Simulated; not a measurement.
# Mn2VGa, r2SCAN: a self-consistent calculation at fixed positions

Program: an electronic-structure code (development build), plane waves with its own PAW datasets. The cell is strained, with displaced atoms. It was generated, and needn't be a real material.

## Input

Lengths are in Å, energies in eV and positions fractional. Keys for the starting density, mixing and convergence are left out.

```yaml
crystal:
  lattice:
    - [-0.079892, 3.098619, 3.095748]
    - [3.023386, -0.062598, 3.078455]
    - [2.962245, 3.020184, -0.001457]
  atoms:
    - { symbol: Mn, position: [0.237956, 0.24442, 0.254319] }
    - { symbol: Mn, position: [0.77613, 0.766117, 0.726817] }
    - { symbol: V, position: [0.505587, 0.515744, 0.485704] }
    - { symbol: Ga, position: [0.980465, 0.024274, 0.026381] }
kpoints:
  mp_grid: { grid: [5, 5, 5], shift: [0.5, 0.0, 0.5] }
magnetization:
  spin_polarized: false
scf:
  occupations: { method: gaussian, width: 0.2453 }
  lower_state_search: "off"
hamiltonian:
  pseudopotentials: { kind: paw }
  xc: r2scan
basis:
  ecutwfc: 500
```

## Result

- Free energy: -14513.9367 eV per cell, -3628.4842 eV per atom (its zero depends on the PAW datasets)
- Energy extrapolated to zero smearing: -14513.8486 eV per cell
- Valence electrons: 56
- k-points at the start of the run: 63
- Spin: not polarised

Electrons near each atom are the smooth valence density's integral over a sphere (radii in Å: Mn 1.40, V 1.40, Ga 1.40). The spheres may overlap, only waves up to 11 Å⁻¹ are summed, and the values aren't ionic charges.

| Atom | Electrons |
|---|---|
| Mn 1 | 14.50 |
| Mn 2 | 14.51 |
| V 3 | 12.12 |
| Ga 4 | 12.28 |

Long-wave Fourier components of the smooth valence density, as the integral over the cell of the density times exp(-iG·r), in electrons:

| h k l | d, Å | Re | Im |
|---|---|---|---|
| 1 0 0 | 3.613 | 3.32 | 1.43 |
| 0 1 0 | 3.586 | 2.13 | -0.64 |
| 0 0 1 | 3.491 | -1.43 | -2.57 |
| 1 1 1 | 3.488 | -1.86 | -1.47 |
| 1 0 1 | 3.088 | -3.50 | -0.26 |
| 1 1 0 | 3.088 | -3.13 | 0.20 |
| 0 1 1 | 3.030 | -3.90 | -3.52 |
| 1 -1 0 | 2.215 | 29.9 | 2.25 |
| 2 1 1 | 2.189 | 29.4 | -2.02 |
| 0 1 -1 | 2.178 | 29.3 | -2.54 |
| 1 0 -1 | 2.169 | 28.8 | -0.30 |
| 1 2 1 | 2.156 | 28.7 | -4.18 |
| 1 1 2 | 2.115 | 28.4 | -1.63 |
| 2 0 1 | 1.887 | -0.76 | 0.47 |

This state isn't known to be the ground state. Spin polarisation was switched off, and a magnetic state may lie much lower.
